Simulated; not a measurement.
# C2H4Cl2F2, PBE: a self-consistent calculation at fixed positions

Program: an electronic-structure code (development build), plane waves with its own PAW datasets. The cell is strained, with displaced atoms. It was generated, and needn't be a real material.

## Input

Lengths are in Å, energies in eV and positions fractional. Keys for the starting density, mixing and convergence are left out.

```yaml
crystal:
  lattice:
    - [6.932473, -0.039013, -0.053828]
    - [-0.02391, 4.233011, 0.029742]
    - [-1.644666, 0.043241, 4.8816]
  atoms:
    - { symbol: C, position: [0.199622, 0.850643, 0.348885] }
    - { symbol: C, position: [0.801502, 0.36712, 0.636599] }
    - { symbol: H, position: [0.166175, 0.58953, 0.276999] }
    - { symbol: H, position: [0.853031, 0.110123, 0.721943] }
    - { symbol: H, position: [0.271248, 0.857403, 0.583856] }
    - { symbol: H, position: [0.717965, 0.400805, 0.391965] }
    - { symbol: Cl, position: [0.367556, 0.98557, 0.17335] }
    - { symbol: Cl, position: [0.614827, 0.499287, 0.822582] }
    - { symbol: F, position: [0.02373, 0.026298, 0.247443] }
    - { symbol: F, position: [0.995668, 0.525655, 0.729725] }
kpoints:
  mp_grid: { grid: [3, 4, 4], shift: [0.0, 0.0, 0.0] }
magnetization:
  spin_polarized: false
scf:
  occupations: { method: fermi_dirac }
  lower_state_search: "off"
hamiltonian:
  pseudopotentials: { kind: paw }
  xc: pbe
basis:
  ecutwfc: 420
```

## Result

- Free energy: -4340.8246 eV per cell, -434.0825 eV per atom (its zero depends on the PAW datasets)
- Energy extrapolated to zero smearing: -4340.8246 eV per cell
- Valence electrons: 40
- k-points at the start of the run: 26
- Spin: not polarised

Electrons near each atom are the smooth valence density's integral over a sphere (radii in Å: C 1.06, H 0.66, Cl 1.28, F 0.96). The spheres may overlap, only waves up to 11 Å⁻¹ are summed, and the values aren't ionic charges.

| Atom | Electrons |
|---|---|
| C 1 | 4.58 |
| C 2 | 4.18 |
| H 3 | 0.79 |
| H 4 | 0.77 |
| H 5 | 0.80 |
| H 6 | 0.73 |
| Cl 7 | 6.35 |
| Cl 8 | 6.19 |
| F 9 | 6.81 |
| F 10 | 6.75 |

Long-wave Fourier components of the smooth valence density, as its integral over the cell times exp(-iG·r), in electrons:

| h k l | d, Å | Re | Im |
|---|---|---|---|
| 1 0 0 | 6.552 | 7.44 | -1.37 |
| 0 0 1 | 4.868 | -1.34 | -0.28 |
| 1 0 -1 | 4.713 | 7.47 | -0.09 |
| 0 1 0 | 4.232 | -0.43 | 0.67 |
| 1 -1 0 | 3.565 | -5.30 | -9.63 |
| 1 1 0 | 3.545 | 5.79 | -10.2 |
| 1 0 1 | 3.411 | -14.1 | -0.55 |
| 2 0 0 | 3.276 | 5.46 | -1.36 |
| 2 0 -1 | 3.255 | 1.40 | -1.34 |
| 0 1 1 | 3.216 | 2.84 | -18.4 |
| 1 -1 -1 | 3.178 | 4.02 | 6.12 |
| 0 1 -1 | 3.172 | -0.54 | 18.0 |
| 1 1 -1 | 3.122 | -0.49 | 6.31 |
| 1 1 1 | 2.664 | -3.09 | -6.59 |

This state isn't known to be the ground state.
